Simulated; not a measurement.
# B3BiO6, r2SCAN: a self-consistent calculation at fixed positions

Program: an electronic-structure code (development build), plane waves with its own PAW datasets. The cell is a slab in vacuum. It was generated, and needn't be a real material.

## Input

Lengths are in Å, energies in eV and positions fractional. Keys for the starting density, mixing and convergence are left out.

```yaml
crystal:
  lattice:
    - [7.152541, 0.0, 0.0]
    - [1.646981, 6.089038, 0.0]
    - [0.0, 0.0, 18.74541061]
  atoms:
    - { symbol: B, position: [0.719594, 0.515656, 0.54655568] }
    - { symbol: B, position: [0.463702, 0.29878, 0.5040156] }
    - { symbol: B, position: [0.955032, 0.673637, 0.4996627] }
    - { symbol: Bi, position: [0.205872, 0.013395, 0.48566193] }
    - { symbol: O, position: [0.575637, 0.430682, 0.49533456] }
    - { symbol: O, position: [0.838613, 0.525559, 0.50011793] }
    - { symbol: O, position: [0.498705, 0.120079, 0.53746755] }
    - { symbol: O, position: [0.914422, 0.87944, 0.54248885] }
    - { symbol: O, position: [0.120986, 0.674914, 0.45585595] }
    - { symbol: O, position: [0.311878, 0.320274, 0.45344432] }
kpoints:
  mp_grid: { grid: [3, 3, 1], shift: [0.0, 0.5, 0.0] }
magnetization:
  spin_polarized: false
scf:
  occupations: { method: fermi_dirac }
  lower_state_search: "off"
hamiltonian:
  pseudopotentials: { kind: paw }
  xc: r2scan
efield:
  axis: 3
  dipole_correction: true
basis:
  ecutwfc: 500
```

## Result

- Free energy: -16285.4575 eV per cell, -1628.5458 eV per atom (its zero depends on the PAW datasets)
- Energy extrapolated to zero smearing: -16285.3529 eV per cell
- Valence electrons: 60
- k-points at the start of the run: 5
- Spin: not polarised

Electrons near each atom are the smooth valence density's integral over a sphere (radii in Å: B 1.15, Bi 1.40, O 0.95). The spheres may overlap, only waves up to 11 Å⁻¹ are summed, and the values aren't ionic charges.

| Atom | Electrons |
|---|---|
| B 1 | 4.12 |
| B 2 | 6.04 |
| B 3 | 4.48 |
| Bi 4 | 12.41 |
| O 5 | 5.92 |
| O 6 | 6.13 |
| O 7 | 5.86 |
| O 8 | 5.61 |
| O 9 | 5.67 |
| O 10 | 5.70 |

Long-wave Fourier components of the smooth valence density, as the integral over the cell of the density times exp(-iG·r), in electrons:

| h k l | d, Å | Re | Im |
|---|---|---|---|
| 0 0 1 | 18.745 | -58.1 | -0.96 |
| 0 0 2 | 9.373 | 52.8 | 1.86 |
| 1 0 0 | 6.904 | 1.95 | -8.56 |
| 1 0 1 | 6.479 | -6.94 | 7.30 |
| 1 0 -1 | 6.479 | 3.26 | 9.10 |
| 0 0 3 | 6.248 | -44.9 | -2.63 |
| 0 1 0 | 6.089 | 0.80 | -2.52 |
| 0 1 1 | 5.791 | -1.16 | 4.60 |
| 0 1 -1 | 5.791 | -0.33 | 0.42 |
| 1 0 2 | 5.559 | 11.0 | -5.45 |
| 1 0 -2 | 5.559 | -7.96 | -8.85 |
| 1 1 0 | 5.305 | -1.69 | 4.94 |
| 0 1 2 | 5.106 | 1.33 | -6.41 |
| 0 1 -2 | 5.106 | -0.17 | 1.47 |

This state isn't known to be the ground state.
